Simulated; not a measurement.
# Fe2S8Hf6, r2SCAN: a self-consistent calculation at fixed positions

Program: an electronic-structure code (development build), plane waves with its own PAW datasets. The cell is a known structure type with other elements put in, at an estimated volume. It was generated, and needn't be a real material.

## Input

Lengths are in Å, energies in eV and positions fractional. Keys for the starting density, mixing and convergence are left out.

```yaml
crystal:
  lattice:
    - [6.616743, 0.0, 0.0]
    - [-0.152729, 6.578337, 0.0]
    - [-0.846031, -0.70236, 6.503061]
  atoms:
    - { symbol: Fe, position: [0.0951, 0.9997, 0.8431] }
    - { symbol: Fe, position: [0.9049, 0.0003, 0.1569] }
    - { symbol: S, position: [0.1191, 0.733, 0.3634] }
    - { symbol: S, position: [0.8809, 0.267, 0.6366] }
    - { symbol: S, position: [0.2137, 0.2058, 0.1877] }
    - { symbol: S, position: [0.7863, 0.7942, 0.8123] }
    - { symbol: S, position: [0.3885, 0.143, 0.7227] }
    - { symbol: S, position: [0.6115, 0.857, 0.2773] }
    - { symbol: S, position: [0.728, 0.3609, 0.1381] }
    - { symbol: S, position: [0.272, 0.6391, 0.8619] }
    - { symbol: Hf, position: [0.2241, 0.4155, 0.5373] }
    - { symbol: Hf, position: [0.7759, 0.5845, 0.4627] }
    - { symbol: Hf, position: [0.4019, 0.5429, 0.22] }
    - { symbol: Hf, position: [0.5981, 0.4571, 0.78] }
    - { symbol: Hf, position: [0.5491, 0.2225, 0.4087] }
    - { symbol: Hf, position: [0.4509, 0.7775, 0.5913] }
kpoints:
  mp_grid: { grid: [3, 3, 3], shift: [0.0, 0.5, 0.0] }
magnetization:
  spin_polarized: false
scf:
  occupations: { method: gaussian, width: 0.0183 }
  lower_state_search: "off"
hamiltonian:
  pseudopotentials: { kind: paw }
  xc: r2scan
basis:
  ecutwfc: 500
```

## Result

- Free energy: -110624.2404 eV per cell, -6914.0150 eV per atom (its zero depends on the PAW datasets)
- Energy extrapolated to zero smearing: -110624.2383 eV per cell
- Valence electrons: 236
- k-points at the start of the run: 14
- Spin: not polarised

Electrons near each atom are the smooth valence density's integral over a sphere (radii in Å: Fe 1.40, S 1.32, Hf 1.40). The spheres may overlap, only waves up to 11 Å⁻¹ are summed, and the values aren't ionic charges.

| Atom | Electrons |
|---|---|
| Fe 1 | 15.39 |
| Fe 2 | 15.39 |
| S 3 | 5.60 |
| S 4 | 5.60 |
| S 5 | 5.61 |
| S 6 | 5.61 |
| S 7 | 5.73 |
| S 8 | 5.73 |
| S 9 | 5.63 |
| S 10 | 5.63 |
| Hf 11 | 24.56 |
| Hf 12 | 24.56 |
| Hf 13 | 24.60 |
| Hf 14 | 24.60 |
| Hf 15 | 24.62 |
| Hf 16 | 24.62 |

Long-wave Fourier components of the smooth valence density, as its integral over the cell times exp(-iG·r), in electrons:

| h k l | d, Å | Re | Im |
|---|---|---|---|
| 1 0 0 | 6.558 | -50.9 | 0.00 |
| 0 1 0 | 6.540 | -47.0 | 0.00 |
| 0 0 1 | 6.503 | -58.1 | 0.00 |
| 1 0 -1 | 4.955 | 26.3 | 0.00 |
| 0 1 -1 | 4.881 | 41.4 | 0.00 |
| 1 -1 0 | 4.719 | 42.4 | 0.00 |
| 1 1 0 | 4.548 | 37.9 | 0.00 |
| 0 1 1 | 4.382 | 27.7 | 0.00 |
| 1 0 1 | 4.341 | 35.2 | 0.00 |
| 1 1 -1 | 4.056 | 2.36 | 0.00 |
| 1 -1 -1 | 3.851 | 7.31 | 0.00 |
| 1 -1 1 | 3.789 | 34.3 | 0.00 |
| 1 1 1 | 3.466 | 71.8 | 0.00 |
| 2 0 0 | 3.279 | 6.62 | 0.00 |

This state isn't known to be the ground state.
